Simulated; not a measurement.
# Au2Li2O6, PBE: a self-consistent calculation at fixed positions

Program: an electronic-structure code (development build), plane waves with its own PAW datasets. The cell is a known structure type with other elements put in, then strained and with its atoms displaced. It was generated, and needn't be a real material.

## Input

Lengths are in Å, energies in eV and positions fractional. Keys for the starting density, mixing and convergence are left out.

```yaml
crystal:
  lattice:
    - [4.961437, 0.066584, -0.122205]
    - [-2.423056, 4.346693, -0.049466]
    - [-0.104447, -0.10912, 4.515456]
  atoms:
    - { symbol: Au, position: [0.011711, 0.994496, 0.001587] }
    - { symbol: Au, position: [0.010691, 0.021583, 0.499121] }
    - { symbol: Li, position: [0.324488, 0.674549, 0.733386] }
    - { symbol: Li, position: [0.66054, 0.340276, 0.257707] }
    - { symbol: O, position: [0.107284, 0.820216, 0.231147] }
    - { symbol: O, position: [0.30573, 0.148486, 0.739627] }
    - { symbol: O, position: [0.144113, 0.299697, 0.251683] }
    - { symbol: O, position: [0.850643, 0.159723, 0.757994] }
    - { symbol: O, position: [0.694058, 0.814173, 0.229572] }
    - { symbol: O, position: [0.823118, 0.709024, 0.752818] }
kpoints:
  mp_grid: { grid: [4, 4, 4], shift: [0.0, 0.5, 0.5] }
magnetization:
  spin_polarized: false
scf:
  occupations: { method: gaussian, width: 0.1652 }
  lower_state_search: "off"
hamiltonian:
  pseudopotentials: { kind: paw }
  xc: pbe
basis:
  ecutwfc: 420
```

## Result

- Free energy: -30078.3828 eV per cell, -3007.8383 eV per atom (its zero depends on the PAW datasets)
- Energy extrapolated to zero smearing: -30078.3828 eV per cell
- Valence electrons: 80
- k-points at the start of the run: 32
- Spin: not polarised

Electrons near each atom are the smooth valence density's integral over a sphere (radii in Å: Au 1.40, Li 1.40, O 0.95). The spheres may overlap, only waves up to 11 Å⁻¹ are summed, and the values aren't ionic charges.

| Atom | Electrons |
|---|---|
| Au 1 | 22.90 |
| Au 2 | 22.14 |
| Li 3 | 2.43 |
| Li 4 | 2.46 |
| O 5 | 6.47 |
| O 6 | 6.24 |
| O 7 | 6.25 |
| O 8 | 6.12 |
| O 9 | 6.02 |
| O 10 | 6.18 |

Long-wave Fourier components of the smooth valence density, as its integral over the cell times exp(-iG·r), in electrons:

| h k l | d, Å | Re | Im |
|---|---|---|---|
| 0 0 1 | 4.508 | 0.93 | -0.16 |
| 0 1 0 | 4.375 | 34.1 | -0.31 |
| 1 0 0 | 4.359 | 36.0 | -0.54 |
| 1 -1 0 | 4.267 | 36.9 | -0.84 |
| 1 0 -1 | 3.241 | 3.34 | 2.54 |
| 0 1 -1 | 3.218 | -3.47 | 1.43 |
| 1 -1 -1 | 3.125 | -1.84 | -0.88 |
| 1 -1 1 | 3.073 | 2.16 | -2.83 |
| 0 1 1 | 3.066 | 4.58 | 4.73 |
| 1 0 1 | 3.036 | -2.08 | -0.91 |
| 1 1 0 | 2.542 | 14.6 | -2.47 |
| 1 -2 0 | 2.487 | 14.6 | -1.82 |
| 2 -1 0 | 2.478 | 15.3 | -0.07 |
| 1 1 -1 | 2.279 | -0.76 | 1.45 |

This state isn't known to be the ground state.
